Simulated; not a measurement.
# Bi6S2, r2SCAN0: a self-consistent calculation at fixed positions

Program: an electronic-structure code (development build), plane waves with its own PAW datasets. The cell is a known structure type with other elements put in, at an estimated volume. It was generated, and needn't be a real material.

## Input

Lengths are in Å, energies in eV and positions fractional. Keys for the starting density, mixing and convergence are left out.

```yaml
crystal:
  lattice:
    - [5.242947, 4.153777, 0.0]
    - [5.242947, -4.153777, 0.0]
    - [2.581098, 0.0, -5.950308]
  atoms:
    - { symbol: Bi, position: [0.0105, 0.0105, 0.6906] }
    - { symbol: Bi, position: [0.9895, 0.9895, 0.3094] }
    - { symbol: S, position: [0.3382, 0.3382, 0.8523] }
    - { symbol: S, position: [0.6618, 0.6618, 0.1477] }
    - { symbol: Bi, position: [0.3964, 0.8844, 0.6795] }
    - { symbol: Bi, position: [0.1156, 0.6036, 0.3205] }
    - { symbol: Bi, position: [0.6036, 0.1156, 0.3205] }
    - { symbol: Bi, position: [0.8844, 0.3964, 0.6795] }
kpoints:
  mp_grid: { grid: [2, 2, 2], shift: [0, 0, 0] }
magnetization:
  spin_polarized: false
scf:
  occupations: { method: fermi_dirac }
hamiltonian:
  pseudopotentials: { kind: paw }
  xc: r2scan0
basis:
  ecutwfc: 500
```

## Result

The hybrid ran on the mesh above. Its free energy and density were then corrected to a 3×3×3 mesh, by adding the change that an r2SCAN run showed between the two meshes.

- Free energy: -76250.2413 eV per cell, -9531.2802 eV per atom (its zero depends on the PAW datasets)
- Valence electrons: 102
- k-points at the start of the run: 6
- Spin: not polarised

Electrons near each atom are the smooth valence density's integral over a sphere (radii in Å: Bi 1.40, S 1.32). The spheres may overlap, only waves up to 11 Å⁻¹ are summed, and the values aren't ionic charges.

| Atom | Electrons |
|---|---|
| Bi 1 | 13.35 |
| Bi 2 | 13.35 |
| S 3 | 4.94 |
| S 4 | 4.94 |
| Bi 5 | 13.04 |
| Bi 6 | 13.04 |
| Bi 7 | 13.04 |
| Bi 8 | 13.04 |

Long-wave Fourier components of the smooth valence density, as its integral over the cell times exp(-iG·r), in electrons:

| h k l | d, Å | Re | Im |
|---|---|---|---|
| 0 1 0 | 6.287 | 18.6 | 0.00 |
| 1 0 0 | 6.287 | 18.6 | 0.00 |
| 0 0 1 | 5.950 | -24.2 | 0.00 |
| 0 1 1 | 5.023 | -4.44 | 0.00 |
| 1 0 1 | 5.023 | -4.44 | 0.00 |
| 1 1 0 | 4.810 | 9.68 | 0.00 |
| 1 1 1 | 4.786 | 29.4 | 0.00 |
| 1 -1 0 | 4.154 | -12.5 | 0.00 |
| 0 1 -1 | 3.851 | -14.3 | 0.00 |
| 1 0 -1 | 3.851 | -14.3 | 0.00 |
| 1 -1 1 | 3.406 | 12.4 | 0.00 |
| 1 -1 -1 | 3.406 | 12.4 | 0.00 |
| 1 2 1 | 3.190 | -0.10 | 0.00 |
| 2 1 1 | 3.190 | -0.10 | 0.00 |

This state isn't known to be the ground state.
